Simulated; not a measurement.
# BaNiY2O4, r2SCAN: a self-consistent calculation at fixed positions

Program: an electronic-structure code (development build), plane waves with its own PAW datasets. The cell is a crystal's, with a point defect. It was generated, and needn't be a real material.

## Input

Lengths are in Å, energies in eV and positions fractional. Keys for the starting density, mixing and convergence are left out.

```yaml
crystal:
  lattice:
    - [0.068143, 5.95584, -0.073804]
    - [3.85241, 0.044468, 0.012092]
    - [1.942084, 3.072614, -5.842293]
  atoms:
    - { symbol: Ba, position: [0.999993, 0.015545, 0.992492] }
    - { symbol: Ni, position: [0.499181, 0.50345, 0.007381] }
    - { symbol: "Y", position: [0.704645, 0.202974, 0.591013] }
    - { symbol: "Y", position: [0.298693, 0.803211, 0.40722] }
    - { symbol: O, position: [0.112241, 0.363854, 0.295301] }
    - { symbol: O, position: [0.586997, 0.352754, 0.296569] }
    - { symbol: O, position: [0.410784, 0.649566, 0.703684] }
    - { symbol: O, position: [0.501453, 0.007077, 0.993148] }
kpoints:
  mp_grid: { grid: [4, 5, 3], shift: [0.0, 0.0, 0.0] }
magnetization:
  spin_polarized: false
scf:
  occupations: { method: tetrahedron }
  lower_state_search: "off"
hamiltonian:
  pseudopotentials: { kind: paw }
  xc: r2scan
basis:
  ecutwfc: 500
```

## Result

- Free energy: -21813.3218 eV per cell, -2726.6652 eV per atom (its zero depends on the PAW datasets)
- Valence electrons: 74
- k-points at the start of the run: 31
- Spin: not polarised

Electrons near each atom are the smooth valence density's integral over a sphere (radii in Å: Ba 1.40, Ni 1.38, Y 1.40, O 0.95). The spheres may overlap, only waves up to 11 Å⁻¹ are summed, and the values aren't ionic charges.

| Atom | Electrons |
|---|---|
| Ba 1 | 7.33 |
| Ni 2 | 17.83 |
| Y 3 | 8.86 |
| Y 4 | 8.80 |
| O 5 | 5.64 |
| O 6 | 5.65 |
| O 7 | 5.64 |
| O 8 | 5.74 |

Long-wave Fourier components of the smooth valence density, as its integral over the cell times exp(-iG·r), in electrons:

| h k l | d, Å | Re | Im |
|---|---|---|---|
| 0 0 1 | 5.810 | 10.1 | -5.63 |
| 1 0 1 | 5.353 | -16.1 | -2.17 |
| 1 0 0 | 5.245 | -25.1 | -3.55 |
| 0 1 0 | 3.663 | -10.6 | -4.16 |
| 0 1 1 | 3.649 | -10.6 | 4.97 |
| 1 0 2 | 3.284 | -3.55 | 5.76 |
| 1 1 1 | 3.268 | 3.17 | 3.88 |
| 1 0 -1 | 3.210 | -6.61 | 3.52 |
| 1 -1 0 | 3.200 | 2.49 | 5.10 |
| 2 0 1 | 2.977 | 18.0 | -0.03 |
| 0 0 2 | 2.905 | 13.7 | 1.97 |
| 1 1 2 | 2.858 | 16.0 | -3.54 |
| 1 1 0 | 2.839 | 23.7 | -1.26 |
| 1 -1 1 | 2.826 | 15.8 | -1.33 |

This state isn't known to be the ground state.
